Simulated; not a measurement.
# Sn4As2Au2Mg2, r2SCAN: a self-consistent calculation at fixed positions

Program: an electronic-structure code (development build), plane waves with its own PAW datasets. The cell is a stack of two films. It was generated, and needn't be a real material.

## Input

Lengths are in Å, energies in eV and positions fractional. Keys for the starting density, mixing and convergence are left out.

```yaml
crystal:
  lattice:
    - [4.23431, -0.079301, -0.070001]
    - [2.185832, -3.72629, -0.097934]
    - [-0.240401, 0.249562, 14.612325]
  atoms:
    - { symbol: Sn, position: [0.515075, 0.623713, 0.051498] }
    - { symbol: Sn, position: [0.853054, 0.961552, 0.248664] }
    - { symbol: As, position: [0.18367, 0.282659, 0.149386] }
    - { symbol: As, position: [0.514428, 0.641211, 0.348528] }
    - { symbol: Sn, position: [0.296329, 0.372319, 0.472996] }
    - { symbol: Sn, position: [0.621605, 0.7112, 0.757271] }
    - { symbol: Au, position: [0.602459, 0.714501, 0.545032] }
    - { symbol: Au, position: [0.941581, 0.040822, 0.829206] }
    - { symbol: Mg, position: [0.942213, 0.034768, 0.61444] }
    - { symbol: Mg, position: [0.273436, 0.385051, 0.898309] }
kpoints:
  mp_grid: { grid: [5, 5, 2], shift: [0.0, 0.5, 0.5] }
magnetization:
  spin_polarized: false
scf:
  occupations: { method: methfessel_paxton, width: 0.0109 }
  lower_state_search: "off"
hamiltonian:
  pseudopotentials: { kind: paw }
  xc: r2scan
basis:
  ecutwfc: 500
```

## Result

- Free energy: -64063.8727 eV per cell, -6406.3873 eV per atom (its zero depends on the PAW datasets)
- Energy extrapolated to zero smearing: -64063.8727 eV per cell
- Valence electrons: 144
- k-points at the start of the run: 25
- Spin: not polarised

Electrons near each atom are the smooth valence density's integral over a sphere (radii in Å: Sn 1.40, As 1.40, Au 1.40, Mg 1.40). The spheres may overlap, only waves up to 11 Å⁻¹ are summed, and the values aren't ionic charges.

| Atom | Electrons |
|---|---|
| Sn 1 | 12.18 |
| Sn 2 | 12.19 |
| As 3 | 14.08 |
| As 4 | 14.05 |
| Sn 5 | 12.37 |
| Sn 6 | 12.36 |
| Au 7 | 18.15 |
| Au 8 | 18.12 |
| Mg 9 | 9.03 |
| Mg 10 | 9.05 |

Long-wave Fourier components of the smooth valence density, as its integral over the cell times exp(-iG·r), in electrons:

| h k l | d, Å | Re | Im |
|---|---|---|---|
| 0 0 1 | 14.600 | -8.10 | 3.34 |
| 0 0 2 | 7.300 | -2.82 | 2.46 |
| 0 0 3 | 4.867 | -29.2 | 3.53 |
| 1 1 0 | 3.728 | 7.28 | -13.8 |
| 0 1 0 | 3.683 | -4.00 | 12.1 |
| 1 1 -1 | 3.651 | -1.22 | -1.36 |
| 0 0 4 | 3.650 | -3.04 | -27.7 |
| 1 0 0 | 3.612 | -11.9 | 4.69 |
| 0 1 -1 | 3.600 | 6.03 | -26.9 |
| 1 1 1 | 3.574 | 6.52 | 12.7 |
| 0 1 1 | 3.543 | -2.60 | -3.69 |
| 1 0 -1 | 3.515 | 23.9 | -18.4 |
| 1 0 1 | 3.497 | 1.24 | -1.70 |
| 1 1 -2 | 3.382 | 3.06 | -16.7 |

This state isn't known to be the ground state.
